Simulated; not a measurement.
# Ru4Ge4Lu4, r2SCAN: a self-consistent calculation at fixed positions

Program: an electronic-structure code (development build), plane waves with its own PAW datasets. The cell is a slab in vacuum. It was generated, and needn't be a real material.

## Input

Lengths are in Å, energies in eV and positions fractional. Keys for the starting density, mixing and convergence are left out.

```yaml
crystal:
  lattice:
    - [4.206876, 0.0, 0.0]
    - [0.007434, 7.26199, 0.0]
    - [0.0, 0.0, 22.85588182]
  atoms:
    - { symbol: Ru, position: [0.29009, 0.599888, 0.5268363] }
    - { symbol: Ru, position: [0.805825, 0.030344, 0.58198745] }
    - { symbol: Ru, position: [0.253419, 0.905765, 0.37189552] }
    - { symbol: Ru, position: [0.698993, 0.432856, 0.42874402] }
    - { symbol: Ge, position: [0.249493, 0.572668, 0.42589378] }
    - { symbol: Ge, position: [0.70501, 0.081166, 0.40412554] }
    - { symbol: Ge, position: [0.269474, 0.850064, 0.56979488] }
    - { symbol: Ge, position: [0.764528, 0.359587, 0.5532837] }
    - { symbol: Lu, position: [0.266846, 0.281477, 0.62610474] }
    - { symbol: Lu, position: [0.747864, 0.77199, 0.4810362] }
    - { symbol: Lu, position: [0.353796, 0.185111, 0.48534391] }
    - { symbol: Lu, position: [0.84059, 0.690662, 0.62810448] }
kpoints:
  mp_grid: { grid: [4, 3, 1], shift: [0.5, 0.5, 0.0] }
magnetization:
  spin_polarized: false
scf:
  occupations: { method: gaussian, width: 0.0721 }
  lower_state_search: "off"
hamiltonian:
  pseudopotentials: { kind: paw }
  xc: r2scan
efield:
  axis: 3
  dipole_correction: true
  amplitude: -0.251
basis:
  ecutwfc: 500
```

## Result

- Free energy: -99745.3977 eV per cell, -8312.1165 eV per atom (its zero depends on the PAW datasets)
- Energy extrapolated to zero smearing: -99745.3816 eV per cell
- Valence electrons: 220
- k-points at the start of the run: 6
- Spin: not polarised

Electrons near each atom are the smooth valence density's integral over a sphere (radii in Å: Ru 1.40, Ge 1.40, Lu 1.40). The spheres may overlap, only waves up to 11 Å⁻¹ are summed, and the values aren't ionic charges.

| Atom | Electrons |
|---|---|
| Ru 1 | 15.80 |
| Ru 2 | 15.39 |
| Ru 3 | 14.86 |
| Ru 4 | 15.45 |
| Ge 5 | 13.68 |
| Ge 6 | 13.19 |
| Ge 7 | 14.00 |
| Ge 8 | 13.31 |
| Lu 9 | 22.86 |
| Lu 10 | 23.15 |
| Lu 11 | 23.11 |
| Lu 12 | 22.97 |

Long-wave Fourier components of the smooth valence density, as its integral over the cell times exp(-iG·r), in electrons:

| h k l | d, Å | Re | Im |
|---|---|---|---|
| 0 0 1 | 22.856 | -188 | 18.9 |
| 0 0 2 | 11.428 | 110 | -24.4 |
| 0 0 3 | 7.619 | -25.3 | 13.0 |
| 0 1 0 | 7.262 | -0.27 | 8.32 |
| 0 1 1 | 6.921 | 3.76 | -15.7 |
| 0 1 -1 | 6.921 | -0.89 | 2.10 |
| 0 1 2 | 6.129 | -6.65 | 12.3 |
| 0 1 -2 | 6.129 | -1.94 | -5.32 |
| 0 0 4 | 5.714 | -28.5 | 7.63 |
| 0 1 3 | 5.257 | 6.75 | 0.60 |
| 0 1 -3 | 5.257 | 7.42 | -2.89 |
| 0 0 5 | 4.571 | 37.9 | -24.6 |
| 0 1 4 | 4.491 | -3.86 | -14.1 |
| 0 1 -4 | 4.491 | -11.7 | 17.2 |

This state isn't known to be the ground state.
